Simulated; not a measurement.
# B2, r2SCAN: a self-consistent calculation at fixed positions

Program: an electronic-structure code (development build), plane waves with its own PAW datasets. The cell is a crystal's, with a point defect. It was generated, and needn't be a real material.

## Input

Lengths are in Å, energies in eV and positions fractional. Keys for the starting density, mixing and convergence are left out.

```yaml
crystal:
  lattice:
    - [1.513962, 2.699027, -0.118873]
    - [-1.670454, 2.789378, -0.018936]
    - [-0.125514, -0.099927, 3.991309]
  atoms:
    - { symbol: B, position: [0.309159, 0.368798, 0.441559] }
    - { symbol: B, position: [0.615714, 0.758971, 0.487935] }
kpoints:
  mp_grid: { grid: [7, 6, 5], shift: [0.5, 0.5, 0.5] }
magnetization:
  spin_polarized: false
scf:
  occupations: { method: fermi_dirac, width: 0.0102 }
  lower_state_search: "off"
hamiltonian:
  pseudopotentials: { kind: paw }
  xc: r2scan
basis:
  ecutwfc: 500
```

## Result

- Free energy: -309.8861 eV per cell, -154.9430 eV per atom (its zero depends on the PAW datasets)
- Energy extrapolated to zero smearing: -309.8859 eV per cell
- Valence electrons: 6
- k-points at the start of the run: 105
- Spin: not polarised

Electrons near each atom are the smooth valence density's integral over a sphere (radii in Å: B 1.15). The spheres may overlap, only waves up to 11 Å⁻¹ are summed, and the values aren't ionic charges.

| Atom | Electrons |
|---|---|
| B 1 | 2.65 |
| B 2 | 2.65 |

Long-wave Fourier components of the smooth valence density, as its integral over the cell times exp(-iG·r), in electrons:

| h k l | d, Å | Re | Im |
|---|---|---|---|
| 0 0 1 | 3.981 | -3.67 | -0.83 |
| 0 1 0 | 2.821 | -0.60 | 0.26 |
| 1 1 0 | 2.738 | -1.17 | 0.20 |
| 1 0 0 | 2.679 | -1.10 | -0.26 |
| 0 1 1 | 2.335 | 0.30 | -0.06 |
| 1 1 -1 | 2.314 | 0.69 | -0.28 |
| 1 0 -1 | 2.311 | 0.97 | 0.01 |
| 0 1 -1 | 2.269 | 0.43 | -0.31 |
| 1 1 1 | 2.202 | 0.88 | 0.05 |
| 1 0 1 | 2.144 | 0.56 | 0.28 |
| 0 0 2 | 1.991 | 1.13 | 0.54 |
| 1 0 -2 | 1.663 | -0.42 | 0.09 |
| 1 1 -2 | 1.652 | -0.21 | 0.15 |
| 0 1 2 | 1.650 | -0.06 | 0.00 |

This state isn't known to be the ground state.
